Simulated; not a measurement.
# Cu2F4, r2SCAN: a self-consistent calculation at fixed positions

Program: an electronic-structure code (development build), plane waves with its own PAW datasets. The cell is a known structure type with other elements put in, at an estimated volume. It was generated, and needn't be a real material.

## Input

Lengths are in Å, energies in eV and positions fractional. Keys for the starting density, mixing and convergence are left out.

```yaml
crystal:
  lattice:
    - [4.78566552, 0.0, 0.0]
    - [0.0, 4.78566552, 0.0]
    - [0.0, 0.0, 3.14586525]
  atoms:
    - { symbol: Cu, position: [0.0, 0.0, 0.0], spin: 1.0 }
    - { symbol: Cu, position: [0.5, 0.5, 0.5], spin: 1.0 }
    - { symbol: F, position: [0.304, 0.304, 0.0] }
    - { symbol: F, position: [0.696, 0.696, 0.0] }
    - { symbol: F, position: [0.804, 0.196, 0.5] }
    - { symbol: F, position: [0.196, 0.804, 0.5] }
kpoints:
  mp_grid: { grid: [4, 4, 6], shift: [0.0, 0.0, 0.5] }
magnetization:
  spin_polarized: true
scf:
  occupations: { method: gaussian, width: 0.0766 }
hamiltonian:
  pseudopotentials: { kind: paw }
  xc: r2scan
basis:
  ecutwfc: 500
```

## Result

- Free energy: -16500.4225 eV per cell, -2750.0704 eV per atom (its zero depends on the PAW datasets)
- Energy extrapolated to zero smearing: -16500.4199 eV per cell
- Valence electrons: 66
- k-points at the start of the run: 18
- Spin: collinear
- Total spin moment of the cell: about 2.0 μB

Electrons near each atom are the smooth valence density's integral over a sphere (radii in Å: Cu 1.40, F 0.96). The spheres may overlap, only waves up to 11 Å⁻¹ are summed, and the values aren't ionic charges. The spin moments are the program's own, from other spheres that don't overlap.

| Atom | Electrons | Spin moment, μB |
|---|---|---|
| Cu 1 | 18.45 | 0.77 |
| Cu 2 | 18.45 | 0.77 |
| F 3 | 6.74 | 0.12 |
| F 4 | 6.74 | 0.12 |
| F 5 | 6.74 | 0.12 |
| F 6 | 6.74 | 0.12 |

Long-wave Fourier components of the smooth valence density, as its integral over the cell times exp(-iG·r), in electrons:

| h k l | d, Å | Re | Im |
|---|---|---|---|
| 1 1 0 | 3.384 | 32.6 | 0.00 |
| 1 -1 0 | 3.384 | 32.6 | 0.00 |
| 0 1 1 | 2.629 | 20.3 | 0.00 |
| 0 1 -1 | 2.629 | 20.3 | 0.00 |
| 1 0 1 | 2.629 | 20.3 | 0.00 |
| 1 0 -1 | 2.629 | 20.3 | 0.00 |
| 0 2 0 | 2.393 | 11.1 | 0.00 |
| 2 0 0 | 2.393 | 11.1 | 0.00 |
| 1 1 1 | 2.304 | -16.3 | 0.00 |
| 1 1 -1 | 2.304 | -16.3 | 0.00 |
| 1 -1 1 | 2.304 | 16.3 | 0.00 |
| 1 -1 -1 | 2.304 | 16.3 | 0.00 |
| 1 2 0 | 2.140 | 10.1 | 0.00 |
| 1 -2 0 | 2.140 | -10.1 | 0.00 |

This state isn't known to be the ground state.
